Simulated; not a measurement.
# Ba3V2O8, a composed functional: a self-consistent calculation at fixed positions

Program: an electronic-structure code (development build), plane waves with its own PAW datasets. The cell is strained, with displaced atoms. It was generated, and needn't be a real material.

## Input

Lengths are in Å, energies in eV and positions fractional. Keys for the starting density, mixing and convergence are left out.

```yaml
crystal:
  lattice:
    - [2.99875564, 1.72621637, 7.03328794]
    - [-2.54631241, 1.78173318, 6.83593449]
    - [0.27430059, -3.12735482, 6.84510425]
  atoms:
    - { symbol: Ba, position: [0.00048613, 0.00609865, 0.99393455] }
    - { symbol: Ba, position: [0.79942645, 0.79491978, 0.79019046] }
    - { symbol: Ba, position: [0.21222457, 0.19976336, 0.20183113] }
    - { symbol: V, position: [0.59352881, 0.5916501, 0.59117014] }
    - { symbol: V, position: [0.40618707, 0.40688374, 0.41065235] }
    - { symbol: O, position: [0.67022179, 0.67013613, 0.66601731] }
    - { symbol: O, position: [0.33378671, 0.32995456, 0.33181988] }
    - { symbol: O, position: [0.7218139, 0.25191356, 0.72614746] }
    - { symbol: O, position: [0.72780684, 0.72448045, 0.2486754] }
    - { symbol: O, position: [0.25087086, 0.72225008, 0.7264388] }
    - { symbol: O, position: [0.27282461, 0.74664722, 0.27901844] }
    - { symbol: O, position: [0.74750113, 0.2803503, 0.27264879] }
    - { symbol: O, position: [0.26719546, 0.28061831, 0.74925605] }
kpoints:
  mp_grid: { grid: [4, 4, 4], shift: [0.5, 0.0, 0.5] }
magnetization:
  spin_polarized: false
scf:
  occupations: { method: fermi_dirac }
hamiltonian:
  pseudopotentials: { kind: paw }
  xc: { exchange: slater, correlation: lda }
basis:
  ecutwfc: 420
```

## Result

- Free energy: -27517.9957 eV per cell, -2116.7689 eV per atom (its zero depends on the PAW datasets)
- Energy extrapolated to zero smearing: -27517.9957 eV per cell
- Valence electrons: 104
- k-points at the start of the run: 32
- Spin: not polarised

Electrons near each atom are the smooth valence density's integral over a sphere (radii in Å: Ba 1.40, V 1.40, O 0.95). The spheres may overlap, only waves up to 11 Å⁻¹ are summed, and the values aren't ionic charges.

| Atom | Electrons |
|---|---|
| Ba 1 | 7.40 |
| Ba 2 | 7.41 |
| Ba 3 | 7.40 |
| V 4 | 16.59 |
| V 5 | 16.79 |
| O 6 | 5.80 |
| O 7 | 5.82 |
| O 8 | 5.83 |
| O 9 | 5.81 |
| O 10 | 5.78 |
| O 11 | 5.84 |
| O 12 | 5.78 |
| O 13 | 5.84 |

Long-wave Fourier components of the smooth valence density, as its integral over the cell times exp(-iG·r), in electrons:

| h k l | d, Å | Re | Im |
|---|---|---|---|
| 1 1 1 | 6.888 | 0.87 | -0.20 |
| 1 0 0 | 4.730 | -16.3 | -0.13 |
| 0 0 1 | 4.708 | -16.7 | 0.40 |
| 0 1 0 | 4.685 | -16.9 | -0.20 |
| 1 1 0 | 4.477 | 9.33 | 0.27 |
| 1 0 1 | 4.473 | 9.80 | 0.64 |
| 0 1 1 | 4.204 | 9.77 | -0.60 |
| 2 1 1 | 3.652 | -17.1 | -0.43 |
| 1 1 2 | 3.482 | -16.6 | 0.54 |
| 1 2 1 | 3.465 | -16.6 | 0.12 |
| 2 2 2 | 3.444 | -25.6 | -0.30 |
| 2 1 2 | 3.218 | 20.7 | -0.05 |
| 2 2 1 | 3.214 | 19.8 | -0.17 |
| 1 2 2 | 3.007 | 18.5 | 0.29 |

This state isn't known to be the ground state.
